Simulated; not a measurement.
# Cu2Se4, PBEsol with spin-orbit coupling: a self-consistent calculation at fixed positions

Program: an electronic-structure code (development build), plane waves with its own PAW datasets. The cell matches entry 1537329 of the Crystallography Open Database, at 1.037 times its volume per atom.

## Input

Lengths are in Å, energies in eV and positions fractional. Keys for the starting density, mixing and convergence are left out.

```yaml
crystal:
  lattice:
    - [5.16469746, 0.0, 0.0]
    - [0.0, 6.36807298, 0.0]
    - [0.0, 0.0, 3.85808872]
  atoms:
    - { symbol: Cu, position: [0.0, 0.0, 0.0], spin: 1, spin_axis: [0.0, 0.0, 1.0] }
    - { symbol: Cu, position: [0.5, 0.5, 0.5], spin: 1, spin_axis: [0.0, 0.0, 1.0] }
    - { symbol: Se, position: [0.176, 0.387, 0.0] }
    - { symbol: Se, position: [0.824, 0.613, 0.0] }
    - { symbol: Se, position: [0.676, 0.113, 0.5] }
    - { symbol: Se, position: [0.324, 0.887, 0.5] }
kpoints:
  mp_grid: { grid: [4, 3, 5], shift: [0.5, 0.5, 0.5] }
magnetization:
  noncollinear: true
  spin_orbit: true
scf:
  occupations: { method: fermi_dirac }
hamiltonian:
  pseudopotentials: { kind: paw_fr }
  xc: pbesol
basis:
  ecutwfc: 420
```

## Result

- Free energy: -34876.0334 eV per cell, -5812.6722 eV per atom (its zero depends on the PAW datasets)
- Energy extrapolated to zero smearing: -34875.9886 eV per cell
- Valence electrons: 102
- k-points at the start of the run: 12
- Spin: spinor wavefunctions, with every site's spin moment under 0.01 μB

Electrons near each atom are the smooth valence density's integral over a sphere (radii in Å: Cu 1.40, Se 1.40). The spheres may overlap, only waves up to 11 Å⁻¹ are summed, and the values aren't ionic charges.

| Atom | Electrons |
|---|---|
| Cu 1 | 18.33 |
| Cu 2 | 18.33 |
| Se 3 | 14.98 |
| Se 4 | 14.98 |
| Se 5 | 14.98 |
| Se 6 | 14.98 |

Long-wave Fourier components of the smooth valence density, as its integral over the cell times exp(-iG·r), in electrons:

| h k l | d, Å | Re | Im |
|---|---|---|---|
| 1 1 0 | 4.011 | 15.2 | 0.00 |
| 1 -1 0 | 4.011 | 15.2 | 0.00 |
| 0 1 1 | 3.300 | -4.45 | 0.00 |
| 0 1 -1 | 3.300 | -4.45 | 0.00 |
| 0 2 0 | 3.184 | 36.6 | 0.00 |
| 1 0 1 | 3.091 | 49.2 | 0.00 |
| 1 0 -1 | 3.091 | 49.2 | 0.00 |
| 1 1 1 | 2.781 | -23.9 | 0.00 |
| 1 1 -1 | 2.781 | -23.9 | 0.00 |
| 1 -1 1 | 2.781 | 23.9 | 0.00 |
| 1 -1 -1 | 2.781 | 23.9 | 0.00 |
| 1 2 0 | 2.710 | 35.8 | 0.00 |
| 1 -2 0 | 2.710 | -35.8 | 0.00 |
| 2 0 0 | 2.582 | 3.49 | 0.00 |

This state isn't known to be the ground state.
